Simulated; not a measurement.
# MnBr2, a composed functional: a self-consistent calculation at fixed positions

Program: an electronic-structure code (development build), plane waves with its own PAW datasets. The cell is a known structure type with other elements put in, at an estimated volume. It was generated, and needn't be a real material.

## Input

Lengths are in Å, energies in eV and positions fractional. Keys for the starting density, mixing and convergence are left out.

```yaml
crystal:
  lattice:
    - [3.785456, 0.0, 0.0]
    - [-1.892728, 3.278306, 0.0]
    - [0.0, 0.0, 6.24499]
  atoms:
    - { symbol: Mn, position: [0.0, 0.0, 0.0] }
    - { symbol: Br, position: [0.33333, 0.66667, 0.25] }
    - { symbol: Br, position: [0.66667, 0.33333, 0.75] }
kpoints:
  mp_grid: { grid: [6, 6, 3], shift: [0.0, 0.0, 0.0] }
magnetization:
  spin_polarized: false
scf:
  occupations: { method: fermi_dirac }
  lower_state_search: "off"
hamiltonian:
  pseudopotentials: { kind: paw }
  xc: { exchange: pbe, correlation: pbe }
basis:
  ecutwfc: 420
```

## Result

- Free energy: -9465.0657 eV per cell, -3155.0219 eV per atom (its zero depends on the PAW datasets)
- Energy extrapolated to zero smearing: -9464.9547 eV per cell
- Valence electrons: 29
- k-points at the start of the run: 17
- Spin: not polarised

Electrons near each atom are the smooth valence density's integral over a sphere (radii in Å: Mn 1.40, Br 1.40). The spheres may overlap, only waves up to 11 Å⁻¹ are summed, and the values aren't ionic charges.

| Atom | Electrons |
|---|---|
| Mn 1 | 14.02 |
| Br 2 | 6.03 |
| Br 3 | 6.03 |

Long-wave Fourier components of the smooth valence density, as its integral over the cell times exp(-iG·r), in electrons:

| h k l | d, Å | Re | Im |
|---|---|---|---|
| 0 0 1 | 6.245 | 13.5 | 0.00 |
| 0 1 0 | 3.278 | 7.61 | 0.00 |
| 1 0 0 | 3.278 | 7.61 | 0.00 |
| 1 -1 0 | 3.278 | 7.61 | 0.00 |
| 0 0 2 | 3.123 | 4.54 | 0.00 |
| 0 1 1 | 2.903 | 14.7 | 0.00 |
| 0 1 -1 | 2.903 | 5.55 | 0.00 |
| 1 0 1 | 2.903 | 5.55 | 0.00 |
| 1 0 -1 | 2.903 | 14.7 | 0.00 |
| 1 -1 1 | 2.903 | 14.7 | 0.00 |
| 1 -1 -1 | 2.903 | 5.55 | 0.00 |
| 0 1 2 | 2.261 | 9.75 | 0.00 |
| 0 1 -2 | 2.261 | 9.77 | 0.00 |
| 1 0 2 | 2.261 | 9.77 | 0.00 |

This state isn't known to be the ground state.
